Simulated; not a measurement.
# F4As2, PBE with spin-orbit coupling: a self-consistent calculation at fixed positions

Program: an electronic-structure code (development build), plane waves with its own PAW datasets. The cell is a known structure type with other elements put in, then strained and with its atoms displaced. It was generated, and needn't be a real material.

## Input

Lengths are in Å, energies in eV and positions fractional. Keys for the starting density, mixing and convergence are left out.

```yaml
crystal:
  lattice:
    - [3.560564, 0.014796, -0.032743]
    - [0.014796, 3.38014, -0.043667]
    - [-0.057821, -0.077111, 6.244879]
  atoms:
    - { symbol: F, position: [0.986136, 0.986699, 0.00509] }
    - { symbol: F, position: [0.48346, 0.507569, 0.981154] }
    - { symbol: F, position: [0.537809, 0.980015, 0.670918] }
    - { symbol: F, position: [0.016128, 0.499153, 0.313556] }
    - { symbol: As, position: [0.535356, 0.059066, 0.260288] }
    - { symbol: As, position: [0.013091, 0.514125, 0.717503] }
kpoints:
  mp_grid: { grid: [5, 5, 3], shift: [0.5, 0.0, 0.0] }
magnetization:
  noncollinear: true
  spin_orbit: true
scf:
  occupations: { method: gaussian, width: 0.0345 }
hamiltonian:
  pseudopotentials: { kind: paw_fr }
  xc: pbe
basis:
  ecutwfc: 420
```

## Result

- Free energy: -12940.5119 eV per cell, -2156.7520 eV per atom (its zero depends on the PAW datasets)
- Energy extrapolated to zero smearing: -12940.5107 eV per cell
- Valence electrons: 58
- k-points at the start of the run: 38
- Spin: spinor wavefunctions, with every site's spin moment under 0.01 μB

Electrons near each atom are the smooth valence density's integral over a sphere (radii in Å: F 0.96, As 1.40). The spheres may overlap, only waves up to 11 Å⁻¹ are summed, and the values aren't ionic charges.

| Atom | Electrons |
|---|---|
| F 1 | 6.63 |
| F 2 | 6.63 |
| F 3 | 6.61 |
| F 4 | 6.62 |
| As 5 | 13.32 |
| As 6 | 13.31 |

Long-wave Fourier components of the smooth valence density, as its integral over the cell times exp(-iG·r), in electrons:

| h k l | d, Å | Re | Im |
|---|---|---|---|
| 0 0 1 | 6.243 | 3.99 | 0.06 |
| 1 0 0 | 3.560 | 0.35 | 2.16 |
| 0 1 0 | 3.379 | -0.73 | -1.43 |
| 0 0 2 | 3.121 | -15.1 | -2.44 |
| 1 0 -1 | 3.117 | -2.35 | -9.46 |
| 1 0 1 | 3.068 | 0.51 | 8.43 |
| 0 1 -1 | 3.004 | 5.96 | 10.2 |
| 0 1 1 | 2.941 | -3.99 | -9.16 |
| 1 1 0 | 2.461 | -15.5 | 8.29 |
| 1 -1 0 | 2.441 | -16.6 | 1.64 |
| 1 0 -2 | 2.369 | -1.03 | -2.77 |
| 1 0 2 | 2.326 | 0.66 | -0.27 |
| 0 1 -2 | 2.322 | -0.44 | 6.72 |
| 1 1 -1 | 2.314 | 11.9 | 0.54 |

This state isn't known to be the ground state.
